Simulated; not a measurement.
# KTmS2, r2SCAN: a self-consistent calculation at fixed positions

Program: an electronic-structure code (development build), plane waves with its own PAW datasets. The cell matches entry 2020015 of the Crystallography Open Database, at 0.983 times its volume per atom.

## Input

Lengths are in Å, energies in eV and positions fractional. Keys for the starting density, mixing and convergence are left out.

```yaml
crystal:
  lattice:
    - [1.976606, 3.423578, 0.0]
    - [-1.976606, 3.423578, 0.0]
    - [0.0, -2.282385, 7.23842]
  atoms:
    - { symbol: K, position: [0.0, 0.0, 0.0] }
    - { symbol: Tm, position: [0.5, 0.5, 0.5] }
    - { symbol: S, position: [0.23376, 0.23376, 0.70128] }
    - { symbol: S, position: [0.76624, 0.76624, 0.29872] }
kpoints:
  mp_grid: { grid: [5, 5, 3], shift: [0.5, 0.5, 0.0] }
magnetization:
  spin_polarized: false
scf:
  occupations: { method: fermi_dirac }
hamiltonian:
  pseudopotentials: { kind: paw }
  xc: r2scan
basis:
  ecutwfc: 500
```

## Result

- Free energy: -16283.7680 eV per cell, -4070.9420 eV per atom (its zero depends on the PAW datasets)
- Energy extrapolated to zero smearing: -16283.6088 eV per cell
- Valence electrons: 44
- k-points at the start of the run: 38 (the crystal's symmetry wasn't imposed)
- Spin: not polarised

Electrons near each atom are the smooth valence density's integral over a sphere (radii in Å: K 1.40, Tm 1.40, S 1.32). The spheres may overlap, only waves up to 11 Å⁻¹ are summed, and the values aren't ionic charges.

| Atom | Electrons |
|---|---|
| K 1 | 7.90 |
| Tm 2 | 20.82 |
| S 3 | 5.41 |
| S 4 | 5.41 |

Long-wave Fourier components of the smooth valence density, as its integral over the cell times exp(-iG·r), in electrons:

| h k l | d, Å | Re | Im |
|---|---|---|---|
| 0 0 1 | 7.238 | -16.4 | 0.00 |
| 0 0 2 | 3.619 | 17.3 | 0.00 |
| 0 1 0 | 3.382 | -10.4 | 0.00 |
| 1 0 0 | 3.382 | -10.4 | 0.00 |
| 1 1 -1 | 3.382 | -10.4 | 0.00 |
| 0 1 -1 | 3.265 | 15.8 | 0.00 |
| 1 0 -1 | 3.265 | 15.8 | 0.00 |
| 1 1 0 | 3.265 | 15.8 | 0.00 |
| 0 1 1 | 2.896 | 24.9 | 0.00 |
| 1 0 1 | 2.896 | 24.9 | 0.00 |
| 1 1 -2 | 2.896 | 24.9 | 0.00 |
| 0 1 -2 | 2.689 | -8.04 | 0.00 |
| 1 0 -2 | 2.689 | -8.04 | 0.00 |
| 1 1 1 | 2.689 | -8.04 | 0.00 |

This state isn't known to be the ground state.
